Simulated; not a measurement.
# Bi2Cd2Cl2S4, PBEsol: a self-consistent calculation at fixed positions

Program: an electronic-structure code (development build), plane waves with its own PAW datasets. The cell is a known structure type with other elements put in, at an estimated volume. It was generated, and needn't be a real material.

## Input

Lengths are in Å, energies in eV and positions fractional. Keys for the starting density, mixing and convergence are left out.

```yaml
crystal:
  lattice:
    - [0.0, 3.93617, 0.0]
    - [6.365862, -1.968085, 0.0]
    - [0.175587, 0.0, -9.401216]
  atoms:
    - { symbol: Bi, position: [0.28313, 0.56626, 0.30409] }
    - { symbol: Bi, position: [0.71687, 0.43374, 0.69591] }
    - { symbol: Cd, position: [0.0, 0.0, 0.5] }
    - { symbol: Cd, position: [0.0, 0.0, 0.0] }
    - { symbol: Cl, position: [0.63792, 0.27584, 0.0724] }
    - { symbol: Cl, position: [0.36208, 0.72416, 0.9276] }
    - { symbol: S, position: [0.9196, 0.8392, 0.2559] }
    - { symbol: S, position: [0.0804, 0.1608, 0.7441] }
    - { symbol: S, position: [0.3567, 0.7134, 0.5534] }
    - { symbol: S, position: [0.6433, 0.2866, 0.4466] }
kpoints:
  mp_grid: { grid: [5, 3, 2], shift: [0.0, 0.0, 0.0] }
magnetization:
  spin_polarized: false
scf:
  occupations: { method: fermi_dirac, width: 0.0403 }
  lower_state_search: "off"
hamiltonian:
  pseudopotentials: { kind: paw }
  xc: pbesol
basis:
  ecutwfc: 420
```

## Result

- Free energy: -46519.7697 eV per cell, -4651.9770 eV per atom (its zero depends on the PAW datasets)
- Energy extrapolated to zero smearing: -46519.7697 eV per cell
- Valence electrons: 108
- k-points at the start of the run: 16
- Spin: not polarised

Electrons near each atom are the smooth valence density's integral over a sphere (radii in Å: Bi 1.40, Cd 1.40, Cl 1.28, S 1.32). The spheres may overlap, only waves up to 11 Å⁻¹ are summed, and the values aren't ionic charges.

| Atom | Electrons |
|---|---|
| Bi 1 | 12.71 |
| Bi 2 | 12.71 |
| Cd 3 | 18.75 |
| Cd 4 | 18.60 |
| Cl 5 | 6.15 |
| Cl 6 | 6.15 |
| S 7 | 5.34 |
| S 8 | 5.34 |
| S 9 | 5.32 |
| S 10 | 5.32 |

Long-wave Fourier components of the smooth valence density, as its integral over the cell times exp(-iG·r), in electrons:

| h k l | d, Å | Re | Im |
|---|---|---|---|
| 0 0 1 | 9.401 | -8.25 | 0.00 |
| 0 1 0 | 6.365 | 14.1 | 0.00 |
| 0 1 1 | 5.317 | 16.1 | 0.00 |
| 0 1 -1 | 5.225 | -1.58 | 0.00 |
| 0 0 2 | 4.701 | 20.9 | 0.00 |
| 0 1 2 | 3.815 | 30.1 | 0.00 |
| 1 0 0 | 3.760 | 22.4 | 0.00 |
| 1 -1 0 | 3.760 | 22.4 | 0.00 |
| 0 1 -2 | 3.748 | 46.1 | 0.00 |
| 1 0 1 | 3.498 | -9.04 | 0.00 |
| 1 -1 -1 | 3.498 | -9.04 | 0.00 |
| 1 0 -1 | 3.485 | 8.84 | 0.00 |
| 1 -1 1 | 3.485 | 8.84 | 0.00 |
| 0 2 0 | 3.182 | 24.2 | 0.00 |

This state isn't known to be the ground state.
